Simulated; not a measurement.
# Os2Si2Dy, a composed functional: a self-consistent calculation at fixed positions

Program: an electronic-structure code (development build), plane waves with its own PAW datasets. The cell is a crystal's, with a point defect. It was generated, and needn't be a real material.

## Input

Lengths are in Å, energies in eV and positions fractional. Keys for the starting density, mixing and convergence are left out.

```yaml
crystal:
  lattice:
    - [0.00824, 4.210305, 0.054612]
    - [4.094932, 0.00824, 0.008463]
    - [2.041546, 2.044486, -5.036258]
  atoms:
    - { symbol: Os, position: [0.338297, 0.431175, 0.240968] }
    - { symbol: Si, position: [0.63701, 0.532074, 0.806825] }
    - { symbol: Si, position: [0.788072, 0.28338, 0.553735] }
    - { symbol: Os, position: [0.312741, 0.799235, 0.476347] }
    - { symbol: Dy, position: [0.06407, 0.091326, 0.95455] }
kpoints:
  mp_grid: { grid: [5, 5, 4], shift: [0.0, 0.0, 0.0] }
magnetization:
  spin_polarized: false
scf:
  occupations: { method: tetrahedron }
  lower_state_search: "off"
hamiltonian:
  pseudopotentials: { kind: paw }
  xc: { exchange: { pbe: 0.56, rpbe: 0.44 }, correlation: pbesol }
basis:
  ecutwfc: 420
```

## Result

- Free energy: -34707.2182 eV per cell, -6941.4436 eV per atom (its zero depends on the PAW datasets)
- Valence electrons: 60
- k-points at the start of the run: 51
- Spin: not polarised

Electrons near each atom are the smooth valence density's integral over a sphere (radii in Å: Os 1.40, Si 1.40, Dy 1.40). The spheres may overlap, only waves up to 11 Å⁻¹ are summed, and the values aren't ionic charges.

| Atom | Electrons |
|---|---|
| Os 1 | 15.34 |
| Si 2 | 4.12 |
| Si 3 | 3.87 |
| Os 4 | 15.02 |
| Dy 5 | 18.06 |

Long-wave Fourier components of the smooth valence density, as its integral over the cell times exp(-iG·r), in electrons:

| h k l | d, Å | Re | Im |
|---|---|---|---|
| 0 0 1 | 5.066 | 2.37 | -6.91 |
| 1 0 0 | 3.923 | 2.60 | -22.7 |
| 1 0 1 | 3.852 | 4.69 | 12.3 |
| 0 1 0 | 3.802 | 3.33 | -3.54 |
| 0 1 1 | 3.791 | 7.05 | -5.42 |
| 1 1 1 | 2.941 | 11.3 | -2.81 |
| 1 -1 0 | 2.929 | 10.6 | 7.19 |
| 1 0 -1 | 2.668 | 20.0 | -5.17 |
| 0 1 -1 | 2.611 | 6.57 | -21.4 |
| 1 0 2 | 2.602 | 14.2 | 0.96 |
| 0 1 2 | 2.601 | 17.9 | 10.8 |
| 1 1 0 | 2.567 | 13.8 | -7.44 |
| 1 -1 -1 | 2.553 | 14.9 | 3.13 |
| 0 0 2 | 2.533 | 8.93 | 7.40 |

This state isn't known to be the ground state.
